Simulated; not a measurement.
# O4Ga2Au2Br, a composed functional: a self-consistent calculation at fixed positions

Program: an electronic-structure code (development build), plane waves with its own PAW datasets. The cell is a crystal's, with a point defect. It was generated, and needn't be a real material.

## Input

Lengths are in Å, energies in eV and positions fractional. Keys for the starting density, mixing and convergence are left out.

```yaml
crystal:
  lattice:
    - [3.335634, -0.003411, 0.004897]
    - [-1.670771, 2.886169, 0.002498]
    - [0.020093, 0.023433, 13.666126]
  atoms:
    - { symbol: O, position: [0.320808, 0.683946, 0.078913] }
    - { symbol: O, position: [0.688426, 0.289884, 0.573815] }
    - { symbol: O, position: [0.364976, 0.654426, 0.413967] }
    - { symbol: O, position: [0.659492, 0.339983, 0.917669] }
    - { symbol: Ga, position: [0.992003, 0.97634, 0.006669] }
    - { symbol: Ga, position: [0.069469, 0.004171, 0.500563] }
    - { symbol: Au, position: [0.355318, 0.686007, 0.252497] }
    - { symbol: Au, position: [0.669302, 0.365455, 0.746197] }
    - { symbol: Br, position: [0.690547, 0.489556, 0.130449] }
kpoints:
  mp_grid: { grid: [6, 6, 2], shift: [0.0, 0.0, 0.5] }
magnetization:
  spin_polarized: false
scf:
  occupations: { method: gaussian, width: 0.0709 }
  lower_state_search: "off"
hamiltonian:
  pseudopotentials: { kind: paw }
  xc:
    exchange: { pbe: { weight: 1.0, kappa: 0.687, mu: 0.1166 } }
    correlation: lyp
basis:
  ecutwfc: 420
```

## Result

- Free energy: -38345.6695 eV per cell, -4260.6299 eV per atom (its zero depends on the PAW datasets)
- Energy extrapolated to zero smearing: -38345.6669 eV per cell
- Valence electrons: 95
- k-points at the start of the run: 36
- Spin: not polarised

Electrons near each atom are the smooth valence density's integral over a sphere (radii in Å: O 0.95, Ga 1.40, Au 1.40, Br 1.40). The spheres may overlap, only waves up to 11 Å⁻¹ are summed, and the values aren't ionic charges.

| Atom | Electrons |
|---|---|
| O 1 | 5.90 |
| O 2 | 5.50 |
| O 3 | 5.50 |
| O 4 | 5.45 |
| Ga 5 | 12.34 |
| Ga 6 | 11.85 |
| Au 7 | 18.00 |
| Au 8 | 17.49 |
| Br 9 | 7.33 |

Long-wave Fourier components of the smooth valence density, as its integral over the cell times exp(-iG·r), in electrons:

| h k l | d, Å | Re | Im |
|---|---|---|---|
| 0 0 1 | 13.666 | 3.75 | -5.60 |
| 0 0 2 | 6.833 | 1.03 | -6.40 |
| 0 0 3 | 4.555 | -1.99 | -4.14 |
| 0 0 4 | 3.417 | 33.4 | -1.49 |
| 1 -1 0 | 2.890 | -0.76 | -6.62 |
| 1 0 0 | 2.885 | -5.19 | 0.59 |
| 0 1 0 | 2.884 | -4.47 | 2.62 |
| 1 -1 1 | 2.828 | 26.3 | -0.48 |
| 1 -1 -1 | 2.827 | -23.6 | -0.92 |
| 1 0 1 | 2.825 | -22.9 | 6.69 |
| 0 1 1 | 2.824 | 23.6 | 1.40 |
| 1 0 -1 | 2.820 | 24.2 | 2.32 |
| 0 1 -1 | 2.820 | -27.5 | 3.58 |
| 0 0 5 | 2.733 | -3.69 | 1.05 |

This state isn't known to be the ground state.
